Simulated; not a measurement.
# ScCd, r2SCAN with spin-orbit coupling: a self-consistent calculation at fixed positions

Program: an electronic-structure code (development build), plane waves with its own PAW datasets. The cell is a known structure type with other elements put in, at an estimated volume. It was generated, and needn't be a real material.

## Input

Lengths are in Å, energies in eV and positions fractional. Keys for the starting density, mixing and convergence are left out.

```yaml
crystal:
  lattice:
    - [0.0, 2.874734, 2.874734]
    - [2.874734, 0.0, 2.874734]
    - [2.874734, 2.874734, 0.0]
  atoms:
    - { symbol: Sc, position: [0.0, 0.0, 0.0] }
    - { symbol: Cd, position: [0.5, 0.5, 0.5] }
kpoints:
  mp_grid: { grid: [5, 5, 5], shift: [0.0, 0.0, 0.0] }
magnetization:
  noncollinear: true
  spin_orbit: true
scf:
  occupations: { method: gaussian, width: 0.2256 }
hamiltonian:
  pseudopotentials: { kind: paw_fr }
  xc: r2scan
basis:
  ecutwfc: 500
```

## Result

- Free energy: -10399.7878 eV per cell, -5199.8939 eV per atom (its zero depends on the PAW datasets)
- Energy extrapolated to zero smearing: -10399.7618 eV per cell
- Valence electrons: 31
- k-points at the start of the run: 10
- Spin: spinor wavefunctions, with every site's spin moment under 0.01 μB

Electrons near each atom are the smooth valence density's integral over a sphere (radii in Å: Sc 1.40, Cd 1.40). The spheres may overlap, only waves up to 11 Å⁻¹ are summed, and the values aren't ionic charges.

| Atom | Electrons |
|---|---|
| Sc 1 | 9.39 |
| Cd 2 | 18.95 |

Long-wave Fourier components of the smooth valence density, as its integral over the cell times exp(-iG·r), in electrons:

| h k l | d, Å | Re | Im |
|---|---|---|---|
| 0 0 1 | 3.320 | -7.59 | 0.00 |
| 0 1 0 | 3.320 | -7.59 | 0.00 |
| 1 0 0 | 3.320 | -7.59 | 0.00 |
| 1 1 1 | 3.320 | -7.59 | 0.00 |
| 0 1 1 | 2.875 | 19.0 | 0.00 |
| 1 0 1 | 2.875 | 19.0 | 0.00 |
| 1 1 0 | 2.875 | 19.0 | 0.00 |
| 0 1 -1 | 2.033 | 13.6 | 0.00 |
| 1 0 -1 | 2.033 | 13.6 | 0.00 |
| 1 1 2 | 2.033 | 13.6 | 0.00 |
| 1 2 1 | 2.033 | 13.6 | 0.00 |
| 1 -1 0 | 2.033 | 13.6 | 0.00 |
| 2 1 1 | 2.033 | 13.6 | 0.00 |
| 1 1 -1 | 1.734 | -4.24 | 0.00 |

This state isn't known to be the ground state.
